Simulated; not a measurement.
# S4Si2Zn, PBE: a self-consistent calculation at fixed positions

Program: an electronic-structure code (development build), plane waves with its own PAW datasets. The cell is a known structure type with other elements put in, then strained and with its atoms displaced. It was generated, and needn't be a real material.

## Input

Lengths are in Å, energies in eV and positions fractional. Keys for the starting density, mixing and convergence are left out.

```yaml
crystal:
  lattice:
    - [-0.003138, 5.146836, 0.011835]
    - [5.136696, -0.003138, -0.00343]
    - [2.570208, 2.560016, -5.158213]
  atoms:
    - { symbol: S, position: [0.343984, 0.406978, 0.750915] }
    - { symbol: S, position: [0.607726, 0.09054, 0.251673] }
    - { symbol: S, position: [0.919692, 0.869961, 0.749629] }
    - { symbol: S, position: [0.126192, 0.654881, 0.251119] }
    - { symbol: Si, position: [0.762018, 0.24582, 0.484683] }
    - { symbol: Zn, position: [0.00204, 0.004281, 0.997339] }
    - { symbol: Si, position: [0.498806, 0.504607, 0.996619] }
kpoints:
  mp_grid: { grid: [4, 4, 4], shift: [0.5, 0.5, 0.5] }
magnetization:
  spin_polarized: false
scf:
  occupations: { method: fermi_dirac }
  lower_state_search: "off"
hamiltonian:
  pseudopotentials: { kind: paw }
  xc: pbe
basis:
  ecutwfc: 420
```

## Result

- Free energy: -8199.5131 eV per cell, -1171.3590 eV per atom (its zero depends on the PAW datasets)
- Energy extrapolated to zero smearing: -8199.4396 eV per cell
- Valence electrons: 44
- k-points at the start of the run: 32
- Spin: not polarised

Electrons near each atom are the smooth valence density's integral over a sphere (radii in Å: S 1.32, Si 1.40, Zn 1.40). The spheres may overlap, only waves up to 11 Å⁻¹ are summed, and the values aren't ionic charges.

| Atom | Electrons |
|---|---|
| S 1 | 5.42 |
| S 2 | 5.45 |
| S 3 | 5.47 |
| S 4 | 5.48 |
| Si 5 | 3.26 |
| Zn 6 | 12.05 |
| Si 7 | 3.42 |

Long-wave Fourier components of the smooth valence density, as its integral over the cell times exp(-iG·r), in electrons:

| h k l | d, Å | Re | Im |
|---|---|---|---|
| 0 0 1 | 5.162 | 10.3 | 0.02 |
| 1 0 0 | 4.615 | 9.04 | 0.18 |
| 0 1 1 | 4.601 | 8.01 | 0.22 |
| 1 0 1 | 4.598 | 9.01 | -0.54 |
| 0 1 0 | 4.596 | 8.45 | -0.40 |
| 1 -1 0 | 3.638 | 8.74 | 0.35 |
| 1 1 1 | 3.634 | 8.92 | 0.98 |
| 1 -1 -1 | 2.980 | 10.8 | -10.2 |
| 1 1 0 | 2.975 | 10.7 | 9.80 |
| 1 1 2 | 2.968 | 9.83 | -10.0 |
| 1 -1 1 | 2.968 | 9.98 | 10.3 |
| 1 0 -1 | 2.867 | 6.62 | -1.98 |
| 0 1 2 | 2.861 | 7.26 | -1.85 |
| 0 1 -1 | 2.857 | 7.11 | 1.45 |

This state isn't known to be the ground state.
